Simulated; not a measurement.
# Na4TlP2, r2SCAN: a self-consistent calculation at fixed positions

Program: an electronic-structure code (development build), plane waves with its own PAW datasets. The cell is a known structure type with other elements put in, at an estimated volume, with no exact symmetry. It was generated, and needn't be a real material.

## Input

Lengths are in Å, energies in eV and positions fractional. Keys for the starting density, mixing and convergence are left out.

```yaml
crystal:
  lattice:
    - [5.05074112, -0.00075986, -0.00086582]
    - [-2.52602799, 4.37547279, 8.275e-05]
    - [-0.00102727, -2.9174104, 8.5582479]
  atoms:
    - { symbol: Na, position: [0.220286, 0.450113, 0.619733] }
    - { symbol: Na, position: [0.769003, 0.629613, 0.40763] }
    - { symbol: Tl, position: [0.948585, 0.004469, 0.987057] }
    - { symbol: P, position: [0.116777, 0.244431, 0.296732] }
    - { symbol: P, position: [0.879384, 0.816012, 0.753601] }
    - { symbol: Na, position: [0.359647, 0.79918, 0.232008] }
    - { symbol: Na, position: [0.567659, 0.095526, 0.788742] }
kpoints:
  mp_grid: { grid: [4, 4, 2], shift: [0.0, 0.0, 0.5] }
magnetization:
  spin_polarized: false
scf:
  occupations: { method: cold, width: 0.0384 }
  lower_state_search: "off"
hamiltonian:
  pseudopotentials: { kind: paw }
  xc: r2scan
basis:
  ecutwfc: 500
```

## Result

- Free energy: -18930.8663 eV per cell, -2704.4095 eV per atom (its zero depends on the PAW datasets)
- Energy extrapolated to zero smearing: -18930.8664 eV per cell
- Valence electrons: 59
- k-points at the start of the run: 16
- Spin: not polarised

Electrons near each atom are the smooth valence density's integral over a sphere (radii in Å: Na 1.40, Tl 1.40, P 1.39). The spheres may overlap, only waves up to 11 Å⁻¹ are summed, and the values aren't ionic charges.

| Atom | Electrons |
|---|---|
| Na 1 | 8.27 |
| Na 2 | 8.26 |
| Tl 3 | 11.72 |
| P 4 | 4.33 |
| P 5 | 5.07 |
| Na 6 | 8.28 |
| Na 7 | 8.35 |

Long-wave Fourier components of the smooth valence density, as its integral over the cell times exp(-iG·r), in electrons:

| h k l | d, Å | Re | Im |
|---|---|---|---|
| 0 0 1 | 8.558 | 0.27 | 1.99 |
| 0 1 -1 | 4.313 | 10.7 | -5.99 |
| 1 -1 0 | 4.313 | 5.33 | 7.42 |
| 1 0 0 | 4.311 | 4.23 | 0.41 |
| 0 0 2 | 4.279 | -7.31 | 4.69 |
| 0 1 0 | 4.141 | 6.61 | 5.44 |
| 1 -1 1 | 4.141 | -0.41 | 1.14 |
| 1 0 -1 | 4.141 | 8.02 | 3.42 |
| 0 1 -2 | 3.615 | -0.55 | -7.58 |
| 1 -1 -1 | 3.615 | 1.76 | 2.45 |
| 1 0 1 | 3.614 | 0.14 | 1.78 |
| 1 0 -2 | 3.330 | 29.6 | 7.35 |
| 0 1 1 | 3.330 | 28.3 | 0.69 |
| 1 -1 2 | 3.330 | 29.3 | 2.60 |

This state isn't known to be the ground state.
